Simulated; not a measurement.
# Ba2In2Cl2O5, revPBE with spin-orbit coupling: a self-consistent calculation at fixed positions

Program: an electronic-structure code (development build), plane waves with its own PAW datasets. The cell is a crystal's, with a point defect. It was generated, and needn't be a real material.

## Input

Lengths are in Å, energies in eV and positions fractional. Keys for the starting density, mixing and convergence are left out.

```yaml
crystal:
  lattice:
    - [0.006524, 4.239626, 0.055655]
    - [4.158727, 0.006524, 0.039131]
    - [1.967478, 1.959305, -12.422418]
  atoms:
    - { symbol: Ba, position: [0.518894, 0.476715, 0.989326] }
    - { symbol: Ba, position: [0.659401, 0.661956, 0.665379] }
    - { symbol: In, position: [0.089071, 0.032896, 0.83746] }
    - { symbol: In, position: [0.895362, 0.954065, 0.160811] }
    - { symbol: Cl, position: [0.20961, 0.20701, 0.596057] }
    - { symbol: Cl, position: [0.803353, 0.789338, 0.41936] }
    - { symbol: O, position: [0.62999, 0.132199, 0.805474] }
    - { symbol: O, position: [0.086037, 0.55105, 0.802055] }
    - { symbol: O, position: [0.382149, 0.923742, 0.189614] }
    - { symbol: O, position: [0.924111, 0.417465, 0.201864] }
    - { symbol: O, position: [0.996637, 0.962471, 0.003803] }
kpoints:
  mp_grid: { grid: [4, 5, 2], shift: [0.5, 0.0, 0.5] }
magnetization:
  noncollinear: true
  spin_orbit: true
scf:
  occupations: { method: fermi_dirac }
hamiltonian:
  pseudopotentials: { kind: paw_fr }
  xc: revpbe
total_charge: -2
basis:
  ecutwfc: 420
```

## Result

- Free energy: -28132.2590 eV per cell, -2557.4781 eV per atom (its zero depends on the PAW datasets)
- Energy extrapolated to zero smearing: -28132.2351 eV per cell
- Valence electrons: 92
- k-points at the start of the run: 20
- Spin: spinor wavefunctions, with every site's spin moment under 0.01 μB

Electrons near each atom are the smooth valence density's integral over a sphere (radii in Å: Ba 1.40, In 1.40, Cl 1.28, O 0.95). The spheres may overlap, only waves up to 11 Å⁻¹ are summed, and the values aren't ionic charges.

| Atom | Electrons |
|---|---|
| Ba 1 | 7.42 |
| Ba 2 | 7.50 |
| In 3 | 11.86 |
| In 4 | 11.83 |
| Cl 5 | 6.32 |
| Cl 6 | 6.25 |
| O 7 | 5.69 |
| O 8 | 5.70 |
| O 9 | 5.58 |
| O 10 | 5.57 |
| O 11 | 5.74 |

Long-wave Fourier components of the smooth valence density, as its integral over the cell times exp(-iG·r), in electrons:

| h k l | d, Å | Re | Im |
|---|---|---|---|
| 0 0 1 | 12.465 | 19.9 | 8.84 |
| 0 0 2 | 6.232 | -13.0 | -6.31 |
| 1 0 0 | 4.197 | 16.9 | 6.05 |
| 1 0 1 | 4.161 | 15.2 | -4.05 |
| 0 0 3 | 4.155 | -19.8 | -0.01 |
| 0 1 0 | 4.114 | 16.2 | 3.43 |
| 0 1 1 | 4.089 | 15.4 | -6.30 |
| 1 0 -1 | 3.817 | -0.48 | 0.89 |
| 0 1 -1 | 3.747 | 1.95 | 1.33 |
| 1 0 2 | 3.736 | -2.39 | 1.57 |
| 0 1 2 | 3.691 | -1.98 | 1.06 |
| 1 0 -2 | 3.272 | -7.03 | -2.73 |
| 0 1 -2 | 3.223 | -3.87 | 1.65 |
| 1 0 3 | 3.188 | -6.05 | 0.98 |

This state isn't known to be the ground state.
